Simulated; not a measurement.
# W2Te2, a composed functional: a self-consistent calculation at fixed positions

Program: an electronic-structure code (development build), plane waves with its own PAW datasets. The cell is a known structure type with other elements put in, then strained and with its atoms displaced. It was generated, and needn't be a real material.

## Input

Lengths are in Å, energies in eV and positions fractional. Keys for the starting density, mixing and convergence are left out.

```yaml
crystal:
  lattice:
    - [1.933753, 3.373112, -0.061685]
    - [-1.945358, 3.379812, -0.049569]
    - [-0.023698, -0.125637, 7.378435]
  atoms:
    - { symbol: W, position: [0.111344, 0.942787, 0.992063] }
    - { symbol: W, position: [0.988042, 0.018716, 0.517465] }
    - { symbol: Te, position: [0.360861, 0.245709, 0.230379] }
    - { symbol: Te, position: [0.700369, 0.616978, 0.730457] }
kpoints:
  mp_grid: { grid: [3, 3, 2], shift: [0, 0, 0] }
magnetization:
  spin_polarized: false
scf:
  occupations: { method: fermi_dirac }
hamiltonian:
  pseudopotentials: { kind: paw }
  xc:
    exchange: pbe
    correlation: pbe
    exx: { coeff: 0.382, omega: 0.261 }
basis:
  ecutwfc: 420
```

## Result

The hybrid ran on the mesh above. Its free energy and density were then corrected to a 5×5×3 mesh, by adding the change that a PBE run showed between the two meshes.

- Free energy: -34739.6266 eV per cell, -8684.9067 eV per atom (its zero depends on the PAW datasets)
- Valence electrons: 60
- k-points at the start of the run: 10
- Spin: not polarised

Electrons near each atom are the smooth valence density's integral over a sphere (radii in Å: W 1.40, Te 1.40). The spheres may overlap, only waves up to 11 Å⁻¹ are summed, and the values aren't ionic charges.

| Atom | Electrons |
|---|---|
| W 1 | 12.18 |
| W 2 | 12.20 |
| Te 3 | 14.20 |
| Te 4 | 14.28 |

Long-wave Fourier components of the smooth valence density, as its integral over the cell times exp(-iG·r), in electrons:

| h k l | d, Å | Re | Im |
|---|---|---|---|
| 0 0 1 | 7.375 | 0.06 | 1.99 |
| 0 0 2 | 3.688 | -3.63 | -6.53 |
| 1 1 0 | 3.375 | 3.67 | -6.19 |
| 0 1 0 | 3.369 | 8.42 | -1.52 |
| 1 0 0 | 3.358 | 4.63 | -2.78 |
| 1 1 -1 | 3.109 | -15.6 | -5.24 |
| 1 0 -1 | 3.082 | 13.9 | -11.8 |
| 0 1 -1 | 3.077 | 16.4 | 7.68 |
| 0 1 1 | 3.051 | -15.1 | -4.45 |
| 1 0 1 | 3.031 | -17.9 | -3.16 |
| 1 1 1 | 3.031 | 13.5 | 4.29 |
| 1 1 -2 | 2.532 | 20.8 | -1.57 |
| 1 0 -2 | 2.511 | 16.4 | -5.54 |
| 0 1 -2 | 2.501 | 17.2 | 3.19 |

This state isn't known to be the ground state.
